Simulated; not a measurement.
# Ti2Hg4, PBE +U with spin-orbit coupling: a self-consistent calculation at fixed positions

Program: an electronic-structure code (development build), plane waves with its own PAW datasets. The cell is a known structure type with other elements put in, at an estimated volume. It was generated, and needn't be a real material.

## Input

Lengths are in Å, energies in eV and positions fractional. Keys for the starting density, mixing and convergence are left out.

```yaml
crystal:
  lattice:
    - [4.583655, 4.583655, 0.0]
    - [0.0, 4.583655, 3.019512]
    - [4.583655, 0.0, 3.019512]
  atoms:
    - { symbol: Ti, position: [0.0, 0.0, 0.0], spin: 1, spin_axis: [0.83509, 0.0, 0.55012] }
    - { symbol: Ti, position: [0.5, 0.5, 0.5], spin: -1, spin_axis: [0.83509, 0.0, 0.55012] }
    - { symbol: Hg, position: [0.0, 0.5, 0.0] }
    - { symbol: Hg, position: [0.5, 0.0, 0.5] }
    - { symbol: Hg, position: [0.0, 0.0, 0.5] }
    - { symbol: Hg, position: [0.5, 0.5, 0.0] }
kpoints:
  mp_grid: { grid: [4, 4, 4], shift: [0.0, 0.0, 0.0] }
magnetization:
  noncollinear: true
  spin_orbit: true
scf:
  occupations: { method: fermi_dirac }
hamiltonian:
  pseudopotentials: { kind: paw_fr }
  xc: pbe
  hubbard:
    projectors: all-electron-ortho-atomic
    sites: [{ species: Ti, l: d, u_eff: 4.03 }]
basis:
  ecutwfc: 420
```

## Result

- Free energy: -60408.5292 eV per cell, -10068.0882 eV per atom (its zero depends on the PAW datasets)
- Energy extrapolated to zero smearing: -60408.5117 eV per cell
- Valence electrons: 104
- k-points at the start of the run: 64 (the crystal's symmetry wasn't imposed)
- Spin: spinor wavefunctions
- Total spin moment of the cell: about (0.0, 0.0, -0.8) μB

Electrons near each atom are the smooth valence density's integral over a sphere (radii in Å: Ti 1.40, Hg 1.40). The spheres may overlap, only waves up to 11 Å⁻¹ are summed, and the values aren't ionic charges. The spin moments are the program's own, under a smooth weight round each atom that overlaps its neighbours', so an atom can show some of a neighbour's spin and they needn't add up to the total.

| Atom | Electrons | Spin moment (x, y, z), μB |
|---|---|---|
| Ti 1 | 10.97 | 0.00, 0.00, 1.33 |
| Ti 2 | 11.07 | -0.01, 0.00, -1.68 |
| Hg 3 | 18.77 | 0.00, -0.01, -0.03 |
| Hg 4 | 18.77 | 0.00, 0.01, -0.03 |
| Hg 5 | 18.77 | -0.01, 0.00, -0.03 |
| Hg 6 | 18.77 | 0.01, 0.00, -0.03 |

Eigenvalues of the Hubbard occupation matrices (spin and orbital together):

- Ti 1 3d: 0.07 0.08 0.09 0.10 0.11 0.14 0.16 0.72 0.77 0.77
- Ti 2 3d: 0.05 0.06 0.09 0.09 0.09 0.10 0.53 0.61 0.73 0.85

Long-wave Fourier components of the smooth valence density, as its integral over the cell times exp(-iG·r), in electrons:

| h k l | d, Å | Re | Im |
|---|---|---|---|
| 1 0 1 | 4.584 | 18.8 | 0.00 |
| 1 1 0 | 4.584 | 18.8 | 0.00 |
| 0 0 1 | 4.419 | -0.06 | 0.00 |
| 0 1 0 | 4.419 | -0.06 | 0.00 |
| 1 0 0 | 4.419 | -0.06 | 0.00 |
| 1 1 1 | 4.419 | -0.06 | 0.00 |
| 0 1 -1 | 3.241 | -37.5 | 0.00 |
| 2 1 1 | 3.241 | -37.5 | 0.00 |
| 0 1 1 | 3.019 | -35.7 | 0.00 |
| 1 0 2 | 2.613 | -0.05 | 0.00 |
| 1 1 -1 | 2.613 | -0.05 | 0.00 |
| 1 2 0 | 2.613 | -0.05 | 0.00 |
| 1 -1 1 | 2.613 | -0.05 | 0.00 |
| 2 0 1 | 2.613 | -0.05 | 0.00 |

This state isn't known to be the ground state.
